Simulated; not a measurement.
# Sn, r2SCAN50: a self-consistent calculation at fixed positions

Program: an electronic-structure code (development build), plane waves with its own PAW datasets. The system is an isolated atom, molecule or cluster in a periodic box.

## Input

Lengths are in Å, energies in eV and positions fractional. Keys for the starting density, mixing and convergence are left out.

```yaml
crystal:
  lattice:
    - [10.763628, 0.0, 0.0]
    - [0.0, 10.763628, 0.0]
    - [0.0, 0.0, 10.763628]
  atoms:
    - { symbol: Sn, position: [0.5, 0.5, 0.5], spin: 2.0 }
kpoints:
  mp_grid: { grid: [1, 1, 1], shift: [0, 0, 0] }
magnetization:
  spin_polarized: true
scf:
  occupations: { method: fermi_dirac }
hamiltonian:
  pseudopotentials: { kind: paw }
  xc: r2scan50
basis:
  ecutwfc: 500
```

## Result

- Free energy: -6035.3424 eV per cell, -6035.3424 eV per atom (its zero depends on the PAW datasets)
- Energy extrapolated to zero smearing: -6035.3424 eV per cell
- Valence electrons: 14
- k-points at the start of the run: 1
- Spin: collinear
- Total spin moment of the cell: about 2.0 μB

Electrons near each atom are the smooth valence density's integral over a sphere (radii in Å: Sn 1.40). The spheres may overlap, only waves up to 11 Å⁻¹ are summed, and the values aren't ionic charges. The spin moments are the program's own, from other spheres that don't overlap.

| Atom | Electrons | Spin moment, μB |
|---|---|---|
| Sn 1 | 11.96 | 2.00 |

Long-wave Fourier components of the smooth valence density, as its integral over the cell times exp(-iG·r), in electrons:

| h k l | d, Å | Re | Im |
|---|---|---|---|
| 0 0 1 | 10.764 | -13.2 | 0.00 |
| 0 1 0 | 10.764 | -13.2 | 0.00 |
| 1 0 0 | 10.764 | -13.2 | 0.00 |
| 0 1 1 | 7.611 | 12.5 | 0.00 |
| 0 1 -1 | 7.611 | 12.7 | 0.00 |
| 1 0 1 | 7.611 | 12.7 | 0.00 |
| 1 0 -1 | 7.611 | 12.5 | 0.00 |
| 1 1 0 | 7.611 | 12.5 | 0.00 |
| 1 -1 0 | 7.611 | 12.7 | 0.00 |
| 1 1 1 | 6.214 | -11.9 | 0.00 |
| 1 1 -1 | 6.214 | -11.9 | 0.00 |
| 1 -1 1 | 6.214 | -12.3 | 0.00 |
| 1 -1 -1 | 6.214 | -11.9 | 0.00 |
| 0 0 2 | 5.382 | 11.4 | 0.00 |

This state isn't known to be the ground state.
